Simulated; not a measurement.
# LuGe5, PBE: a self-consistent calculation at fixed positions

Program: an electronic-structure code (development build), plane waves with its own PAW datasets. The cell is a known structure type with other elements put in, then strained and with its atoms displaced. It was generated, and needn't be a real material.

## Input

Lengths are in Å, energies in eV and positions fractional. Keys for the starting density, mixing and convergence are left out.

```yaml
crystal:
  lattice:
    - [-0.011104, 3.91883, 3.512637]
    - [3.827788, 0.005882, 3.495651]
    - [3.937294, 4.011351, -0.103625]
  atoms:
    - { symbol: Lu, position: [0.000462, 0.995035, 0.001676] }
    - { symbol: Ge, position: [0.631866, 0.621533, 0.618508] }
    - { symbol: Ge, position: [0.120675, 0.629825, 0.630097] }
    - { symbol: Ge, position: [0.610083, 0.631852, 0.126443] }
    - { symbol: Ge, position: [0.63421, 0.132819, 0.613625] }
    - { symbol: Ge, position: [0.241671, 0.252261, 0.255587] }
kpoints:
  mp_grid: { grid: [4, 4, 4], shift: [0.5, 0.0, 0.5] }
magnetization:
  spin_polarized: false
scf:
  occupations: { method: fermi_dirac }
  lower_state_search: "off"
hamiltonian:
  pseudopotentials: { kind: paw }
  xc: pbe
basis:
  ecutwfc: 420
```

## Result

- Free energy: -36206.9989 eV per cell, -6034.4998 eV per atom (its zero depends on the PAW datasets)
- Energy extrapolated to zero smearing: -36206.9562 eV per cell
- Valence electrons: 95
- k-points at the start of the run: 32
- Spin: not polarised

Electrons near each atom are the smooth valence density's integral over a sphere (radii in Å: Lu 1.40, Ge 1.40). The spheres may overlap, only waves up to 11 Å⁻¹ are summed, and the values aren't ionic charges.

| Atom | Electrons |
|---|---|
| Lu 1 | 22.89 |
| Ge 2 | 13.09 |
| Ge 3 | 13.07 |
| Ge 4 | 13.00 |
| Ge 5 | 13.05 |
| Ge 6 | 12.70 |

Long-wave Fourier components of the smooth valence density, as its integral over the cell times exp(-iG·r), in electrons:

| h k l | d, Å | Re | Im |
|---|---|---|---|
| 0 0 1 | 4.493 | 3.14 | 3.81 |
| 1 0 0 | 4.355 | 5.12 | 4.90 |
| 0 1 0 | 4.325 | 4.01 | 5.39 |
| 1 1 1 | 4.325 | 3.75 | -3.95 |
| 1 0 1 | 3.960 | 7.88 | -0.48 |
| 0 1 1 | 3.886 | 8.90 | 0.96 |
| 1 1 0 | 3.554 | 9.61 | 0.10 |
| 1 1 2 | 2.808 | 25.7 | -1.33 |
| 1 -1 0 | 2.740 | 25.2 | 0.26 |
| 0 1 -1 | 2.675 | 24.9 | 2.10 |
| 1 0 -1 | 2.665 | 24.8 | -2.46 |
| 2 1 1 | 2.616 | 24.4 | 1.36 |
| 1 2 1 | 2.582 | 24.3 | 0.46 |
| 1 0 2 | 2.398 | 25.3 | 21.1 |

This state isn't known to be the ground state.
